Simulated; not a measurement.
# Ge2YOs2, a composed functional: a self-consistent calculation at fixed positions

Program: an electronic-structure code (development build), plane waves with its own PAW datasets. The cell is a known structure type with other elements put in, then strained and with its atoms displaced. It was generated, and needn't be a real material.

## Input

Lengths are in Å, energies in eV and positions fractional. Keys for the starting density, mixing and convergence are left out.

```yaml
crystal:
  lattice:
    - [0.013269, 4.201565, 0.059461]
    - [4.151024, 0.013269, -0.024898]
    - [2.11129, 2.037817, -4.945498]
  atoms:
    - { symbol: Ge, position: [0.402369, 0.360558, 0.268886] }
    - { symbol: Ge, position: [0.638676, 0.616871, 0.744866] }
    - { symbol: "Y", position: [0.010324, 0.975165, 0.001765] }
    - { symbol: Os, position: [0.758396, 0.257598, 0.505992] }
    - { symbol: Os, position: [0.271045, 0.740422, 0.483386] }
kpoints:
  mp_grid: { grid: [5, 5, 4], shift: [0.0, 0.0, 0.0] }
magnetization:
  spin_polarized: false
scf:
  occupations: { method: fermi_dirac }
  lower_state_search: "off"
hamiltonian:
  pseudopotentials: { kind: paw }
  xc: { exchange: rpw86, correlation: none }
basis:
  ecutwfc: 420
```

## Result

- Free energy: -35066.7690 eV per cell, -7013.3538 eV per atom (its zero depends on the PAW datasets)
- Energy extrapolated to zero smearing: -35066.7260 eV per cell
- Valence electrons: 71
- k-points at the start of the run: 51
- Spin: not polarised

Electrons near each atom are the smooth valence density's integral over a sphere (radii in Å: Ge 1.40, Y 1.40, Os 1.40). The spheres may overlap, only waves up to 11 Å⁻¹ are summed, and the values aren't ionic charges.

| Atom | Electrons |
|---|---|
| Ge 1 | 13.96 |
| Ge 2 | 13.74 |
| Y 3 | 8.91 |
| Os 4 | 15.24 |
| Os 5 | 15.21 |

Long-wave Fourier components of the smooth valence density, as its integral over the cell times exp(-iG·r), in electrons:

| h k l | d, Å | Re | Im |
|---|---|---|---|
| 0 0 1 | 4.961 | -19.5 | -0.88 |
| 1 0 0 | 3.908 | -10.3 | 1.74 |
| 0 1 1 | 3.846 | -5.16 | 0.68 |
| 1 0 1 | 3.829 | -7.41 | 1.85 |
| 0 1 0 | 3.813 | -9.74 | -0.03 |
| 1 1 1 | 2.962 | 6.28 | -0.58 |
| 1 -1 0 | 2.943 | 6.04 | -3.20 |
| 1 0 -1 | 2.635 | 19.2 | -1.57 |
| 0 1 2 | 2.602 | 15.4 | 0.14 |
| 0 1 -1 | 2.572 | 17.5 | 2.27 |
| 1 0 2 | 2.563 | 20.1 | -3.53 |
| 1 -1 -1 | 2.563 | 18.8 | -2.82 |
| 1 1 0 | 2.556 | 19.7 | -0.94 |
| 1 1 2 | 2.531 | 15.9 | 0.45 |

This state isn't known to be the ground state.
